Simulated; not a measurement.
# C2TbGaLi2Ir, a composed functional +U: a self-consistent calculation at fixed positions

Program: an electronic-structure code (development build), plane waves with its own PAW datasets. The cell is a stack of two films. It was generated, and needn't be a real material.

## Input

Lengths are in Å, energies in eV and positions fractional. Keys for the starting density, mixing and convergence are left out.

```yaml
crystal:
  lattice:
    - [5.536943, -3.4e-05, -0.087844]
    - [2.5e-05, -4.447319, -0.101557]
    - [-0.076029, 0.118766, 4.836927]
  atoms:
    - { symbol: C, position: [0.762062, 0.673278, 0.113949], spin: 0.0 }
    - { symbol: C, position: [0.779908, 0.43915, 0.253907], spin: 0.0 }
    - { symbol: Tb, position: [0.26112, 0.586837, 0.204917], spin: 6.0 }
    - { symbol: Ga, position: [0.8871, 0.774665, 0.711376], spin: 0.0 }
    - { symbol: Li, position: [0.14256, 0.289003, 0.713278], spin: 0.0 }
    - { symbol: Li, position: [0.60311, 0.29308, 0.727723], spin: 0.0 }
    - { symbol: Ir, position: [0.375765, 0.805903, 0.718062], spin: 1.0 }
kpoints:
  mp_grid: { grid: [3, 4, 4], shift: [0.0, 0.0, 0.0] }
magnetization:
  spin_polarized: true
scf:
  occupations: { method: tetrahedron }
hamiltonian:
  pseudopotentials: { kind: paw }
  xc: { exchange: rpbe, correlation: pbe }
  hubbard:
    projectors: all-electron-ortho-atomic
    sites: [{ species: Tb, l: f, u_eff: 4.13 }]
basis:
  ecutwfc: 420
```

## Result

- Free energy: -26604.6440 eV per cell, -3800.6634 eV per atom (its zero depends on the PAW datasets)
- Valence electrons: 63
- k-points at the start of the run: 26
- Spin: collinear
- Total spin moment of the cell: about 6.6 μB

Electrons near each atom are the smooth valence density's integral over a sphere (radii in Å: C 1.06, Tb 1.40, Ga 1.40, Li 1.40, Ir 1.40). The spheres may overlap, only waves up to 11 Å⁻¹ are summed, and the values aren't ionic charges. The spin moments are the program's own, from other spheres that don't overlap.

| Atom | Electrons | Spin moment, μB |
|---|---|---|
| C 1 | 4.20 | 0.01 |
| C 2 | 4.10 | 0.01 |
| Tb 3 | 16.80 | 6.04 |
| Ga 4 | 12.01 | 0.01 |
| Li 5 | 3.04 | 0.03 |
| Li 6 | 2.92 | 0.03 |
| Ir 7 | 16.01 | 0.01 |

Eigenvalues of the Hubbard occupation matrices (spin up; spin down):

- Tb 3 4f: 1.00 1.00 1.00 1.00 1.00 1.00 1.00; 0.00 0.00 0.01 0.01 0.02 0.03 1.00

Long-wave Fourier components of the smooth valence density, as its integral over the cell times exp(-iG·r), in electrons:

| h k l | d, Å | Re | Im |
|---|---|---|---|
| 1 0 0 | 5.535 | -2.30 | -12.2 |
| 0 0 1 | 4.831 | 0.26 | 8.98 |
| 0 1 0 | 4.444 | -11.7 | 27.9 |
| 1 0 -1 | 3.698 | 5.32 | -0.21 |
| 1 0 1 | 3.584 | -5.85 | -2.37 |
| 1 -1 0 | 3.467 | -7.48 | 5.90 |
| 1 1 0 | 3.463 | 4.92 | 5.23 |
| 0 1 -1 | 3.350 | 4.22 | -17.5 |
| 0 1 1 | 3.196 | -13.2 | 16.9 |
| 1 1 -1 | 2.893 | -6.09 | 7.96 |
| 1 -1 1 | 2.840 | 8.73 | 5.80 |
| 1 -1 -1 | 2.794 | -8.66 | -1.15 |
| 2 0 0 | 2.767 | -13.5 | 16.8 |
| 1 1 1 | 2.742 | 6.97 | -4.14 |

This state isn't known to be the ground state. An open f shell has many self-consistent states, and a run often ends in a higher one.
